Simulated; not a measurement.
# K4Cl4, PBE: a self-consistent calculation at fixed positions

Program: an electronic-structure code (development build), plane waves with its own PAW datasets. The cell is strained, with displaced atoms. It was generated, and needn't be a real material.

## Input

Lengths are in Å, energies in eV and positions fractional. Keys for the starting density, mixing and convergence are left out.

```yaml
crystal:
  lattice:
    - [-3.159161, -0.016839, 3.227986]
    - [3.261641, -6.609028, 3.364144]
    - [3.220205, 6.533915, 3.255354]
  atoms:
    - { symbol: K, position: [0.995371, 0.99816, 0.997652] }
    - { symbol: K, position: [0.99939, 0.497651, 0.504271] }
    - { symbol: K, position: [0.495002, 0.993246, 0.495835] }
    - { symbol: K, position: [0.507387, 0.494331, 0.999823] }
    - { symbol: Cl, position: [0.006732, 0.253796, 0.744877] }
    - { symbol: Cl, position: [0.992505, 0.743126, 0.251294] }
    - { symbol: Cl, position: [0.500181, 0.253428, 0.248483] }
    - { symbol: Cl, position: [0.490842, 0.753906, 0.75081] }
kpoints:
  mp_grid: { grid: [4, 3, 3], shift: [0.5, 0.5, 0.5] }
magnetization:
  spin_polarized: false
scf:
  occupations: { method: fermi_dirac }
  lower_state_search: "off"
hamiltonian:
  pseudopotentials: { kind: paw }
  xc: pbe
basis:
  ecutwfc: 420
```

## Result

- Free energy: -10484.8408 eV per cell, -1310.6051 eV per atom (its zero depends on the PAW datasets)
- Energy extrapolated to zero smearing: -10484.8408 eV per cell
- Valence electrons: 64
- k-points at the start of the run: 18
- Spin: not polarised

Electrons near each atom are the smooth valence density's integral over a sphere (radii in Å: K 1.40, Cl 1.28). The spheres may overlap, only waves up to 11 Å⁻¹ are summed, and the values aren't ionic charges.

| Atom | Electrons |
|---|---|
| K 1 | 7.81 |
| K 2 | 7.81 |
| K 3 | 7.81 |
| K 4 | 7.81 |
| Cl 5 | 6.21 |
| Cl 6 | 6.21 |
| Cl 7 | 6.21 |
| Cl 8 | 6.21 |

Long-wave Fourier components of the smooth valence density, as its integral over the cell times exp(-iG·r), in electrons:

| h k l | d, Å | Re | Im |
|---|---|---|---|
| 0 1 0 | 7.628 | -0.43 | 0.02 |
| 0 0 1 | 7.514 | -0.17 | 0.12 |
| 0 1 -1 | 6.571 | 0.01 | -0.39 |
| 0 1 1 | 4.631 | 0.02 | -0.14 |
| 1 0 0 | 4.516 | 0.01 | 0.04 |
| 0 2 -1 | 3.985 | 0.82 | -0.22 |
| 0 1 -2 | 3.936 | 0.86 | -0.81 |
| 1 1 0 | 3.923 | -0.48 | -0.39 |
| 1 0 1 | 3.893 | 0.44 | 1.05 |
| 1 -1 0 | 3.850 | -0.21 | -0.27 |
| 1 0 -1 | 3.848 | -0.97 | 0.22 |
| 0 2 0 | 3.814 | 5.30 | 1.52 |
| 0 0 2 | 3.757 | 5.36 | -0.08 |
| 1 1 -1 | 3.734 | 5.42 | 0.61 |

This state isn't known to be the ground state.
